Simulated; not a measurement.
# CsZn4As3Mg, PBE: a self-consistent calculation at fixed positions

Program: an electronic-structure code (development build), plane waves with its own PAW datasets. The cell is a crystal's, with a point defect. It was generated, and needn't be a real material.

## Input

Lengths are in Å, energies in eV and positions fractional. Keys for the starting density, mixing and convergence are left out.

```yaml
crystal:
  lattice:
    - [4.302336, 0.006065, 0.005707]
    - [0.006065, 4.297737, 0.004587]
    - [0.014437, 0.011604, 10.870653]
  atoms:
    - { symbol: Cs, position: [0.97767, 0.009077, 0.499265] }
    - { symbol: Zn, position: [0.983486, 0.506586, 0.14881] }
    - { symbol: Zn, position: [0.515572, 0.993392, 0.167471] }
    - { symbol: Zn, position: [0.008892, 0.528577, 0.822683] }
    - { symbol: Zn, position: [0.466189, 0.016953, 0.851076] }
    - { symbol: As, position: [0.474755, 0.475684, 0.276522] }
    - { symbol: As, position: [0.471657, 0.521941, 0.724511] }
    - { symbol: As, position: [0.004115, 0.9529, 0.999299] }
    - { symbol: Mg, position: [0.569989, 0.478332, 0.019049] }
kpoints:
  mp_grid: { grid: [4, 4, 2], shift: [0.0, 0.0, 0.5] }
magnetization:
  spin_polarized: false
scf:
  occupations: { method: fermi_dirac }
  lower_state_search: "off"
hamiltonian:
  pseudopotentials: { kind: paw }
  xc: pbe
basis:
  ecutwfc: 420
```

## Result

- Free energy: -35439.6158 eV per cell, -3937.7351 eV per atom (its zero depends on the PAW datasets)
- Energy extrapolated to zero smearing: -35439.5517 eV per cell
- Valence electrons: 112
- k-points at the start of the run: 16
- Spin: not polarised

Electrons near each atom are the smooth valence density's integral over a sphere (radii in Å: Cs 1.40, Zn 1.40, As 1.40, Mg 1.40). The spheres may overlap, only waves up to 11 Å⁻¹ are summed, and the values aren't ionic charges.

| Atom | Electrons |
|---|---|
| Cs 1 | 6.67 |
| Zn 2 | 11.46 |
| Zn 3 | 11.39 |
| Zn 4 | 11.43 |
| Zn 5 | 11.31 |
| As 6 | 14.17 |
| As 7 | 14.23 |
| As 8 | 14.14 |
| Mg 9 | 9.20 |

Long-wave Fourier components of the smooth valence density, as its integral over the cell times exp(-iG·r), in electrons:

| h k l | d, Å | Re | Im |
|---|---|---|---|
| 0 0 1 | 10.871 | 35.8 | -0.77 |
| 0 0 2 | 5.435 | -15.3 | -2.50 |
| 1 0 0 | 4.302 | -14.1 | -0.82 |
| 0 1 0 | 4.298 | -15.5 | 3.46 |
| 1 0 1 | 4.004 | 7.85 | 5.29 |
| 0 1 1 | 4.000 | -0.37 | 2.77 |
| 1 0 -1 | 3.997 | -0.90 | 0.14 |
| 0 1 -1 | 3.994 | 6.79 | 3.73 |
| 0 0 3 | 3.623 | -10.7 | -4.47 |
| 1 0 2 | 3.378 | 31.8 | 6.41 |
| 0 1 2 | 3.375 | 29.1 | 5.28 |
| 1 0 -2 | 3.369 | 22.6 | 7.47 |
| 0 1 -2 | 3.368 | 26.9 | -3.04 |
| 1 1 0 | 3.045 | 5.85 | 5.37 |

This state isn't known to be the ground state.
